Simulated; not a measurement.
# Co2O2Cl2, r2SCAN +U: a self-consistent calculation at fixed positions

Program: an electronic-structure code (development build), plane waves with its own PAW datasets. The cell is a known structure type with other elements put in, at an estimated volume. It was generated, and needn't be a real material.

## Input

Lengths are in Å, energies in eV and positions fractional. Keys for the starting density, mixing and convergence are left out.

```yaml
crystal:
  lattice:
    - [3.569934, 0.0, 0.0]
    - [0.0, 3.560072, 0.0]
    - [0.0, 0.0, 7.563921]
  atoms:
    - { symbol: Co, position: [0.0, 0.5, 0.07], spin: 3.0 }
    - { symbol: Co, position: [0.5, 0.0, 0.93], spin: 3.0 }
    - { symbol: O, position: [0.0, 0.0, 0.94] }
    - { symbol: O, position: [0.5, 0.5, 0.06] }
    - { symbol: Cl, position: [0.0, 0.0, 0.3] }
    - { symbol: Cl, position: [0.5, 0.5, 0.7] }
kpoints:
  mp_grid: { grid: [5, 5, 3], shift: [0.5, 0.0, 0.5] }
magnetization:
  spin_polarized: true
scf:
  occupations: { method: fermi_dirac }
hamiltonian:
  pseudopotentials: { kind: paw }
  xc: r2scan
  hubbard:
    projectors: all-electron-ortho-atomic
    sites: [{ species: Co, l: d, u_eff: 3.09 }]
    double_counting: amf
basis:
  ecutwfc: 500
```

## Result

- Free energy: -13569.3746 eV per cell, -2261.5624 eV per atom (its zero depends on the PAW datasets)
- Energy extrapolated to zero smearing: -13569.3740 eV per cell
- Valence electrons: 60
- k-points at the start of the run: 38 (the crystal's symmetry wasn't imposed)
- Spin: collinear, with every site's spin moment under 0.01 μB

Electrons near each atom are the smooth valence density's integral over a sphere (radii in Å: Co 1.39, O 0.95, Cl 1.28). The spheres may overlap, only waves up to 11 Å⁻¹ are summed, and the values aren't ionic charges.

| Atom | Electrons |
|---|---|
| Co 1 | 17.33 |
| Co 2 | 17.33 |
| O 3 | 5.87 |
| O 4 | 5.87 |
| Cl 5 | 6.16 |
| Cl 6 | 6.16 |

Long-wave Fourier components of the smooth valence density, as its integral over the cell times exp(-iG·r), in electrons:

| h k l | d, Å | Re | Im |
|---|---|---|---|
| 0 0 1 | 7.564 | 35.5 | 0.00 |
| 0 0 2 | 3.782 | 17.2 | 0.00 |
| 1 0 1 | 3.228 | 0.00 | -14.6 |
| 1 0 -1 | 3.228 | 0.00 | 14.6 |
| 0 1 1 | 3.221 | 0.00 | 6.95 |
| 0 1 -1 | 3.221 | 0.00 | -6.95 |
| 1 0 2 | 2.596 | 0.00 | -9.05 |
| 1 0 -2 | 2.596 | 0.00 | 9.05 |
| 0 1 2 | 2.592 | 0.00 | 26.3 |
| 0 1 -2 | 2.592 | 0.00 | -26.3 |
| 0 0 3 | 2.521 | 13.1 | 0.00 |
| 1 1 0 | 2.521 | -9.36 | 0.00 |
| 1 -1 0 | 2.521 | -9.36 | 0.00 |
| 1 1 1 | 2.392 | -14.0 | 0.00 |

This state isn't known to be the ground state.
